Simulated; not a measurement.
# Pt7Sb4Sn3, a composed functional: a self-consistent calculation at fixed positions

Program: an electronic-structure code (development build), plane waves with its own PAW datasets. The cell is a known structure type with other elements put in, at an estimated volume. It was generated, and needn't be a real material.

## Input

Lengths are in Å, energies in eV and positions fractional. Keys for the starting density, mixing and convergence are left out.

```yaml
crystal:
  lattice:
    - [0.0, 4.217489, 0.0]
    - [8.094795, -2.108745, 0.0]
    - [-1.716047, 2.108745, -7.944917]
  atoms:
    - { symbol: Pt, position: [0.01438, 0.70719, 0.67843] }
    - { symbol: Pt, position: [0.98562, 0.29281, 0.32157] }
    - { symbol: Sb, position: [0.17082, 0.31664, 0.975] }
    - { symbol: Sb, position: [0.82918, 0.68336, 0.025] }
    - { symbol: Pt, position: [0.37646, 0.59916, 0.84624] }
    - { symbol: Pt, position: [0.62354, 0.40084, 0.15376] }
    - { symbol: Sn, position: [0.17458, 0.66246, 0.3133] }
    - { symbol: Sn, position: [0.82542, 0.33754, 0.6867] }
    - { symbol: Pt, position: [0.5, 0.5, 0.5] }
    - { symbol: Sn, position: [0.5, 0.0, 0.0] }
    - { symbol: Sb, position: [0.36204, 0.13328, 0.4092] }
    - { symbol: Sb, position: [0.63796, 0.86672, 0.5908] }
    - { symbol: Pt, position: [0.16957, 0.06637, 0.72723] }
    - { symbol: Pt, position: [0.83043, 0.93363, 0.27277] }
kpoints:
  mp_grid: { grid: [5, 3, 3], shift: [0.0, 0.5, 0.0] }
magnetization:
  spin_polarized: false
scf:
  occupations: { method: fermi_dirac, width: 0.1202 }
  lower_state_search: "off"
hamiltonian:
  pseudopotentials: { kind: paw }
  xc: { exchange: { pbe: 0.84, rpbe: 0.16 }, correlation: vwn5 }
basis:
  ecutwfc: 420
```

## Result

- Free energy: -132748.5601 eV per cell, -9482.0400 eV per atom (its zero depends on the PAW datasets)
- Energy extrapolated to zero smearing: -132748.3959 eV per cell
- Valence electrons: 228
- k-points at the start of the run: 23
- Spin: not polarised

Electrons near each atom are the smooth valence density's integral over a sphere (radii in Å: Pt 1.40, Sb 1.40, Sn 1.40). The spheres may overlap, only waves up to 11 Å⁻¹ are summed, and the values aren't ionic charges.

| Atom | Electrons |
|---|---|
| Pt 1 | 17.18 |
| Pt 2 | 17.18 |
| Sb 3 | 13.41 |
| Sb 4 | 13.41 |
| Pt 5 | 17.26 |
| Pt 6 | 17.26 |
| Sn 7 | 12.22 |
| Sn 8 | 12.22 |
| Pt 9 | 17.06 |
| Sn 10 | 12.12 |
| Sb 11 | 13.29 |
| Sb 12 | 13.29 |
| Pt 13 | 17.17 |
| Pt 14 | 17.17 |

Long-wave Fourier components of the smooth valence density, as its integral over the cell times exp(-iG·r), in electrons:

| h k l | d, Å | Re | Im |
|---|---|---|---|
| 0 0 1 | 7.945 | -10.1 | 0.00 |
| 0 1 0 | 7.912 | -15.5 | 0.00 |
| 0 1 -1 | 6.312 | 10.6 | 0.00 |
| 0 1 1 | 5.094 | -23.8 | 0.00 |
| 1 0 0 | 4.000 | 2.67 | 0.00 |
| 1 -1 1 | 4.000 | 2.67 | 0.00 |
| 0 0 2 | 3.973 | -13.0 | 0.00 |
| 0 2 0 | 3.956 | 1.24 | 0.00 |
| 1 0 1 | 3.897 | 16.0 | 0.00 |
| 1 -1 0 | 3.897 | 16.0 | 0.00 |
| 0 1 -2 | 3.895 | -20.8 | 0.00 |
| 0 2 -1 | 3.884 | -22.2 | 0.00 |
| 1 0 -1 | 3.318 | -18.7 | 0.00 |
| 1 -1 2 | 3.318 | -18.7 | 0.00 |

This state isn't known to be the ground state.
